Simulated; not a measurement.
# U2Mn4, LDA: a self-consistent calculation at fixed positions

Program: an electronic-structure code (development build), plane waves with its own PAW datasets. The cell matches entry 1522356 of the Crystallography Open Database, at 1.008 times its volume per atom.

## Input

Lengths are in Å, energies in eV and positions fractional. Keys for the starting density, mixing and convergence are left out.

```yaml
crystal:
  lattice:
    - [-2.41443356, 2.63074651, 3.60036996]
    - [2.41443356, -2.63074651, 3.60036996]
    - [2.41443356, 2.63074651, -3.60036996]
  atoms:
    - { symbol: U, position: [0.3845, 0.1345, 0.25] }
    - { symbol: U, position: [0.6155, 0.8655, 0.75] }
    - { symbol: Mn, position: [0.0, 0.0, 0.5] }
    - { symbol: Mn, position: [0.0, 0.5, 0.0] }
    - { symbol: Mn, position: [0.5, 0.5, 0.0] }
    - { symbol: Mn, position: [0.0, 0.5, 0.5] }
kpoints:
  mp_grid: { grid: [4, 5, 5], shift: [0.5, 0.0, 0.0] }
magnetization:
  spin_polarized: false
scf:
  occupations: { method: fermi_dirac }
  lower_state_search: "off"
hamiltonian:
  pseudopotentials: { kind: paw }
  xc: lda
basis:
  ecutwfc: 420
```

## Result

- Free energy: -42792.0866 eV per cell, -7132.0144 eV per atom (its zero depends on the PAW datasets)
- Energy extrapolated to zero smearing: -42791.8595 eV per cell
- Valence electrons: 88
- k-points at the start of the run: 50
- Spin: not polarised

Electrons near each atom are the smooth valence density's integral over a sphere (radii in Å: U 1.40, Mn 1.40). The spheres may overlap, only waves up to 11 Å⁻¹ are summed, and the values aren't ionic charges.

| Atom | Electrons |
|---|---|
| U 1 | 11.20 |
| U 2 | 11.20 |
| Mn 3 | 14.96 |
| Mn 4 | 14.96 |
| Mn 5 | 14.95 |
| Mn 6 | 14.95 |

Long-wave Fourier components of the smooth valence density, as the integral over the cell of the density times exp(-iG·r), in electrons:

| h k l | d, Å | Re | Im |
|---|---|---|---|
| 0 1 -1 | 4.248 | -11.9 | 0.00 |
| 1 0 0 | 4.248 | 11.9 | 0.00 |
| 1 0 -1 | 4.011 | -13.5 | 0.00 |
| 0 1 0 | 4.011 | -13.5 | 0.00 |
| 1 1 -1 | 3.600 | -1.77 | 0.00 |
| 1 -1 1 | 2.631 | -8.43 | 0.00 |
| 0 2 -1 | 2.531 | 7.60 | 0.00 |
| 1 1 0 | 2.531 | -7.60 | 0.00 |
| 1 1 -2 | 2.531 | 7.60 | 0.00 |
| 2 0 -1 | 2.531 | -7.60 | 0.00 |
| 1 -1 -1 | 2.414 | 6.72 | 0.00 |
| 1 -2 1 | 2.200 | -19.9 | 0.00 |
| 2 -1 0 | 2.200 | -19.9 | 0.00 |
| 0 1 -2 | 2.200 | -19.9 | 0.00 |

This state isn't known to be the ground state. Spin polarisation was switched off, and a magnetic state may lie much lower.
